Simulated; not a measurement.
# Sb8Pb2, PBE: a self-consistent calculation at fixed positions

Program: an electronic-structure code (development build), plane waves with its own PAW datasets. The cell is a known structure type with other elements put in, then strained and with its atoms displaced. It was generated, and needn't be a real material.

## Input

Lengths are in Å, energies in eV and positions fractional. Keys for the starting density, mixing and convergence are left out.

```yaml
crystal:
  lattice:
    - [6.16776, 0.021238, 0.031228]
    - [0.020994, 6.070193, 0.00425]
    - [-1.313551, 0.00154, 8.913145]
  atoms:
    - { symbol: Sb, position: [0.746333, 0.309196, 0.747249] }
    - { symbol: Sb, position: [0.218381, 0.785493, 0.749991] }
    - { symbol: Sb, position: [0.233286, 0.701939, 0.249029] }
    - { symbol: Sb, position: [0.743144, 0.189361, 0.242851] }
    - { symbol: Sb, position: [0.640571, 0.902503, 0.388142] }
    - { symbol: Sb, position: [0.383567, 0.398627, 0.10283] }
    - { symbol: Sb, position: [0.379121, 0.080775, 0.614013] }
    - { symbol: Sb, position: [0.599502, 0.591943, 0.87131] }
    - { symbol: Pb, position: [0.994352, 0.002375, 0.008161] }
    - { symbol: Pb, position: [0.001395, 0.532046, 0.495492] }
kpoints:
  mp_grid: { grid: [3, 3, 2], shift: [0.5, 0.0, 0.0] }
magnetization:
  spin_polarized: false
scf:
  occupations: { method: fermi_dirac }
  lower_state_search: "off"
hamiltonian:
  pseudopotentials: { kind: paw }
  xc: pbe
basis:
  ecutwfc: 420
```

## Result

- Free energy: -75682.7113 eV per cell, -7568.2711 eV per atom (its zero depends on the PAW datasets)
- Energy extrapolated to zero smearing: -75682.6836 eV per cell
- Valence electrons: 148
- k-points at the start of the run: 10
- Spin: not polarised

Electrons near each atom are the smooth valence density's integral over a sphere (radii in Å: Sb 1.40, Pb 1.40). The spheres may overlap, only waves up to 11 Å⁻¹ are summed, and the values aren't ionic charges.

| Atom | Electrons |
|---|---|
| Sb 1 | 13.42 |
| Sb 2 | 13.34 |
| Sb 3 | 13.25 |
| Sb 4 | 13.44 |
| Sb 5 | 13.33 |
| Sb 6 | 13.26 |
| Sb 7 | 13.24 |
| Sb 8 | 13.42 |
| Pb 9 | 11.97 |
| Pb 10 | 11.99 |

Long-wave Fourier components of the smooth valence density, as its integral over the cell times exp(-iG·r), in electrons:

| h k l | d, Å | Re | Im |
|---|---|---|---|
| 0 0 1 | 8.920 | 0.06 | 0.83 |
| 1 0 0 | 6.106 | -11.1 | 0.65 |
| 0 1 0 | 6.070 | 0.02 | 3.54 |
| 1 0 -1 | 5.406 | -2.92 | 0.34 |
| 0 1 1 | 5.021 | -9.33 | -8.37 |
| 0 1 -1 | 5.015 | -7.57 | -0.78 |
| 1 0 1 | 4.737 | -0.18 | -3.53 |
| 0 0 2 | 4.460 | -19.4 | -1.63 |
| 1 1 0 | 4.320 | 27.3 | 7.92 |
| 1 -1 0 | 4.290 | -23.9 | -3.38 |
| 1 1 -1 | 4.048 | 9.41 | -2.54 |
| 1 -1 -1 | 4.026 | 8.62 | 2.09 |
| 1 0 -2 | 3.870 | 39.2 | -1.49 |
| 1 1 1 | 3.746 | 66.7 | 2.12 |

This state isn't known to be the ground state.
